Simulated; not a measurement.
# OsMgBa2O6, PBE +U: a self-consistent calculation at fixed positions

Program: an electronic-structure code (development build), plane waves with its own PAW datasets. The cell is a known structure type with other elements put in, at an estimated volume. It was generated, and needn't be a real material.

## Input

Lengths are in Å, energies in eV and positions fractional. Keys for the starting density, mixing and convergence are left out.

```yaml
crystal:
  lattice:
    - [0.0, 4.03705469, 4.03705469]
    - [4.03705469, 0.0, 4.03705469]
    - [4.03705469, 4.03705469, 0.0]
  atoms:
    - { symbol: Os, position: [0.0, 0.0, 0.0], spin: 2.0 }
    - { symbol: Mg, position: [0.5, 0.5, 0.5] }
    - { symbol: Ba, position: [0.25, 0.25, 0.25] }
    - { symbol: Ba, position: [0.75, 0.75, 0.75] }
    - { symbol: O, position: [0.760090606, 0.239909394, 0.239909394] }
    - { symbol: O, position: [0.239909394, 0.760090606, 0.760090606] }
    - { symbol: O, position: [0.239909394, 0.760090606, 0.239909394] }
    - { symbol: O, position: [0.760090606, 0.239909394, 0.760090606] }
    - { symbol: O, position: [0.239909394, 0.239909394, 0.760090606] }
    - { symbol: O, position: [0.760090606, 0.760090606, 0.239909394] }
kpoints:
  mp_grid: { grid: [4, 4, 4], shift: [0.0, 0.0, 0.0] }
magnetization:
  spin_polarized: true
scf:
  occupations: { method: fermi_dirac }
hamiltonian:
  pseudopotentials: { kind: paw }
  xc: pbe
  hubbard:
    projectors: all-electron-ortho-atomic
    sites: [{ species: Os, l: d, u_eff: 2.2 }]
basis:
  ecutwfc: 420
```

## Result

- Free energy: -28617.1070 eV per cell, -2861.7107 eV per atom (its zero depends on the PAW datasets)
- Energy extrapolated to zero smearing: -28617.0476 eV per cell
- Valence electrons: 82
- k-points at the start of the run: 8
- Spin: collinear
- Total spin moment of the cell: about 2.0 μB

Electrons near each atom are the smooth valence density's integral over a sphere (radii in Å: Os 1.40, Mg 1.40, Ba 1.40, O 0.95). The spheres may overlap, only waves up to 11 Å⁻¹ are summed, and the values aren't ionic charges. The spin moments are the program's own, from other spheres that don't overlap.

| Atom | Electrons | Spin moment, μB |
|---|---|---|
| Os 1 | 15.69 | 0.91 |
| Mg 2 | 9.53 | 0.00 |
| Ba 3 | 7.41 | 0.01 |
| Ba 4 | 7.41 | 0.01 |
| O 5 | 5.72 | 0.07 |
| O 6 | 5.72 | 0.07 |
| O 7 | 5.72 | 0.07 |
| O 8 | 5.72 | 0.07 |
| O 9 | 5.72 | 0.07 |
| O 10 | 5.72 | 0.07 |

Eigenvalues of the Hubbard occupation matrices (spin up; spin down):

- Os 1 5d: 0.47 0.47 0.86 0.86 0.86; 0.43 0.43 0.43 0.45 0.45

Long-wave Fourier components of the smooth valence density, as its integral over the cell times exp(-iG·r), in electrons:

| h k l | d, Å | Re | Im |
|---|---|---|---|
| 0 0 1 | 4.662 | 5.83 | 0.00 |
| 0 1 0 | 4.662 | 5.83 | 0.00 |
| 1 0 0 | 4.662 | 5.83 | 0.00 |
| 1 1 1 | 4.662 | 5.83 | 0.00 |
| 0 1 1 | 4.037 | 18.9 | 0.00 |
| 1 0 1 | 4.037 | 18.9 | 0.00 |
| 1 1 0 | 4.037 | 18.9 | 0.00 |
| 1 2 1 | 2.855 | 12.9 | 0.00 |
| 2 1 1 | 2.855 | 12.9 | 0.00 |
| 0 1 -1 | 2.855 | 12.9 | 0.00 |
| 1 0 -1 | 2.855 | 12.9 | 0.00 |
| 1 1 2 | 2.855 | 12.9 | 0.00 |
| 1 -1 0 | 2.855 | 12.9 | 0.00 |
| 0 1 2 | 2.434 | 0.02 | 0.00 |

This state isn't known to be the ground state.
